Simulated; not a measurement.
# O4Zr2, PBE: a self-consistent calculation at fixed positions

Program: an electronic-structure code (development build), plane waves with its own PAW datasets. The cell is strained, with displaced atoms. It was generated, and needn't be a real material.

## Input

Lengths are in Å, energies in eV and positions fractional. Keys for the starting density, mixing and convergence are left out.

```yaml
crystal:
  lattice:
    - [3.63241667, 0.00685495, -0.02699394]
    - [0.00685495, 3.56279095, 0.03910986]
    - [-0.03894547, 0.05642571, 5.05716813]
  atoms:
    - { symbol: O, position: [0.00308236, 0.49572657, 0.04895515] }
    - { symbol: O, position: [0.99896039, 0.49282439, 0.54893745] }
    - { symbol: O, position: [0.49281585, 0.00759051, 0.44992936] }
    - { symbol: O, position: [0.49623876, 0.0004836, 0.94845937] }
    - { symbol: Zr, position: [0.00500737, 0.00956774, 0.99854509] }
    - { symbol: Zr, position: [0.50525732, 0.49579917, 0.49793416] }
kpoints:
  mp_grid: { grid: [5, 5, 4], shift: [0.5, 0.5, 0.5] }
magnetization:
  spin_polarized: false
scf:
  occupations: { method: fermi_dirac }
  lower_state_search: "off"
hamiltonian:
  pseudopotentials: { kind: paw }
  xc: pbe
basis:
  ecutwfc: 420
```

## Result

- Free energy: -10638.2443 eV per cell, -1773.0407 eV per atom (its zero depends on the PAW datasets)
- Energy extrapolated to zero smearing: -10638.2443 eV per cell
- Valence electrons: 48
- k-points at the start of the run: 50
- Spin: not polarised

Electrons near each atom are the smooth valence density's integral over a sphere (radii in Å: O 0.95, Zr 1.40). The spheres may overlap, only waves up to 11 Å⁻¹ are summed, and the values aren't ionic charges.

| Atom | Electrons |
|---|---|
| O 1 | 6.05 |
| O 2 | 5.99 |
| O 3 | 6.05 |
| O 4 | 5.99 |
| Zr 5 | 11.96 |
| Zr 6 | 11.96 |

Long-wave Fourier components of the smooth valence density, as its integral over the cell times exp(-iG·r), in electrons:

| h k l | d, Å | Re | Im |
|---|---|---|---|
| 0 0 1 | 5.056 | -0.02 | 0.03 |
| 1 0 0 | 3.632 | 0.01 | -0.41 |
| 0 1 0 | 3.562 | -0.01 | -1.23 |
| 1 0 -1 | 2.971 | 11.8 | -0.50 |
| 0 1 1 | 2.943 | 11.6 | 0.24 |
| 1 0 1 | 2.929 | 11.5 | -0.31 |
| 0 1 -1 | 2.882 | 11.4 | -0.09 |
| 1 1 0 | 2.548 | -6.66 | -0.79 |
| 1 -1 0 | 2.538 | -6.63 | -0.29 |
| 0 0 2 | 2.528 | 23.1 | 0.38 |
| 1 -1 -1 | 2.293 | 0.07 | 0.67 |
| 1 1 1 | 2.280 | 0.07 | -0.31 |
| 1 1 -1 | 2.271 | -0.09 | -0.24 |
| 1 -1 1 | 2.245 | -0.06 | 0.57 |

This state isn't known to be the ground state.
